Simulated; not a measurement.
# CsCdCl4, PBE: a self-consistent calculation at fixed positions

Program: an electronic-structure code (development build), plane waves with its own PAW datasets. The cell is a crystal's, with a point defect. It was generated, and needn't be a real material.

## Input

Lengths are in Å, energies in eV and positions fractional. Keys for the starting density, mixing and convergence are left out.

```yaml
crystal:
  lattice:
    - [0.103457, 5.277739, -0.014624]
    - [5.273814, 0.103457, -0.020747]
    - [2.721925, 2.714063, -8.325183]
  atoms:
    - { symbol: Cs, position: [0.628188, 0.634581, 0.722031] }
    - { symbol: Cd, position: [0.990519, 0.996085, 0.022379] }
    - { symbol: Cl, position: [0.160984, 0.13977, 0.697819] }
    - { symbol: Cl, position: [0.836801, 0.848114, 0.315845] }
    - { symbol: Cl, position: [0.507914, 0.018736, 0.007318] }
    - { symbol: Cl, position: [0.980526, 0.515322, 0.991096] }
kpoints:
  mp_grid: { grid: [4, 4, 2], shift: [0.0, 0.5, 0.5] }
magnetization:
  spin_polarized: false
scf:
  occupations: { method: fermi_dirac }
  lower_state_search: "off"
hamiltonian:
  pseudopotentials: { kind: paw }
  xc: pbe
basis:
  ecutwfc: 420
```

## Result

- Free energy: -18249.5636 eV per cell, -3041.5939 eV per atom (its zero depends on the PAW datasets)
- Energy extrapolated to zero smearing: -18249.4291 eV per cell
- Valence electrons: 57
- k-points at the start of the run: 16
- Spin: not polarised

Electrons near each atom are the smooth valence density's integral over a sphere (radii in Å: Cs 1.40, Cd 1.40, Cl 1.28). The spheres may overlap, only waves up to 11 Å⁻¹ are summed, and the values aren't ionic charges.

| Atom | Electrons |
|---|---|
| Cs 1 | 6.69 |
| Cd 2 | 18.60 |
| Cl 3 | 6.10 |
| Cl 4 | 6.11 |
| Cl 5 | 6.15 |
| Cl 6 | 6.16 |

Long-wave Fourier components of the smooth valence density, as its integral over the cell times exp(-iG·r), in electrons:

| h k l | d, Å | Re | Im |
|---|---|---|---|
| 0 0 1 | 8.307 | 25.4 | 5.00 |
| 0 1 1 | 5.035 | 18.8 | -7.16 |
| 1 0 1 | 5.035 | 20.0 | -4.74 |
| 1 0 0 | 5.020 | 18.5 | 6.12 |
| 0 1 0 | 5.013 | 19.7 | 4.83 |
| 0 0 2 | 4.154 | 13.0 | -5.23 |
| 0 1 2 | 3.833 | 9.50 | -6.56 |
| 1 0 2 | 3.830 | 9.94 | -2.86 |
| 1 0 -1 | 3.809 | 9.55 | 5.34 |
| 1 1 1 | 3.804 | 19.7 | 0.18 |
| 0 1 -1 | 3.803 | 10.0 | 4.43 |
| 1 -1 0 | 3.657 | 19.2 | -0.85 |
| 1 1 2 | 3.471 | 1.98 | 1.53 |
| 1 1 0 | 3.446 | 2.96 | -2.16 |

This state isn't known to be the ground state.
